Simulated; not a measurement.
# V2Cd2Cu2O8, r2SCAN: a self-consistent calculation at fixed positions

Program: an electronic-structure code (development build), plane waves with its own PAW datasets. The cell is disordered. It was generated, and needn't be a real material.

## Input

Lengths are in Å, energies in eV and positions fractional. Keys for the starting density, mixing and convergence are left out.

```yaml
crystal:
  lattice:
    - [5.741828, 1.6195, -0.337336]
    - [-0.144076, 5.291298, 0.295931]
    - [0.848635, 0.345006, 6.056405]
  atoms:
    - { symbol: V, position: [0.6911, 0.660152, 0.084894] }
    - { symbol: V, position: [0.189596, 0.844548, 0.332368] }
    - { symbol: Cd, position: [0.497799, 0.197853, 0.19232] }
    - { symbol: Cd, position: [0.027926, 0.960777, 0.884243] }
    - { symbol: Cu, position: [0.898166, 0.601657, 0.642994] }
    - { symbol: Cu, position: [0.699961, 0.20221, 0.585758] }
    - { symbol: O, position: [0.126706, 0.205682, 0.56016] }
    - { symbol: O, position: [0.101979, 0.439584, 0.254146] }
    - { symbol: O, position: [0.909275, 0.220745, 0.183535] }
    - { symbol: O, position: [0.333125, 0.41391, 0.509449] }
    - { symbol: O, position: [0.514067, 0.734736, 0.578025] }
    - { symbol: O, position: [0.29621, 0.582456, 0.005808] }
    - { symbol: O, position: [0.070147, 0.41422, 0.959381] }
    - { symbol: O, position: [0.386715, 0.036609, 0.713275] }
kpoints:
  mp_grid: { grid: [3, 4, 3], shift: [0.0, 0.5, 0.0] }
magnetization:
  spin_polarized: false
scf:
  occupations: { method: fermi_dirac }
  lower_state_search: "off"
hamiltonian:
  pseudopotentials: { kind: paw }
  xc: r2scan
basis:
  ecutwfc: 500
```

## Result

- Free energy: -40150.7278 eV per cell, -2867.9091 eV per atom (its zero depends on the PAW datasets)
- Energy extrapolated to zero smearing: -40150.5007 eV per cell
- Valence electrons: 152
- k-points at the start of the run: 18
- Spin: not polarised

Electrons near each atom are the smooth valence density's integral over a sphere (radii in Å: V 1.40, Cd 1.40, Cu 1.40, O 0.95). The spheres may overlap, only waves up to 11 Å⁻¹ are summed, and the values aren't ionic charges.

| Atom | Electrons |
|---|---|
| V 1 | 11.48 |
| V 2 | 11.50 |
| Cd 3 | 18.67 |
| Cd 4 | 18.68 |
| Cu 5 | 18.20 |
| Cu 6 | 18.10 |
| O 7 | 5.40 |
| O 8 | 5.36 |
| O 9 | 5.46 |
| O 10 | 5.40 |
| O 11 | 5.32 |
| O 12 | 5.45 |
| O 13 | 5.39 |
| O 14 | 5.34 |

Long-wave Fourier components of the smooth valence density, as its integral over the cell times exp(-iG·r), in electrons:

| h k l | d, Å | Re | Im |
|---|---|---|---|
| 0 0 1 | 6.075 | -6.12 | 3.49 |
| 1 0 0 | 5.785 | 12.2 | 3.93 |
| 0 1 0 | 5.125 | 2.00 | -11.3 |
| 1 1 0 | 4.377 | 1.66 | 9.54 |
| 1 0 1 | 4.342 | -6.20 | 13.5 |
| 0 1 1 | 4.100 | -5.60 | 12.1 |
| 1 0 -1 | 4.052 | 19.1 | -26.4 |
| 1 1 1 | 3.788 | 8.94 | -2.87 |
| 0 1 -1 | 3.757 | 13.9 | 5.69 |
| 1 -1 0 | 3.456 | -8.82 | -21.4 |
| 1 1 -1 | 3.354 | -3.51 | -1.19 |
| 0 0 2 | 3.038 | 1.68 | -33.1 |
| 1 -1 -1 | 3.028 | 17.5 | 0.24 |
| 1 -1 1 | 2.981 | 23.7 | 8.52 |

This state isn't known to be the ground state.
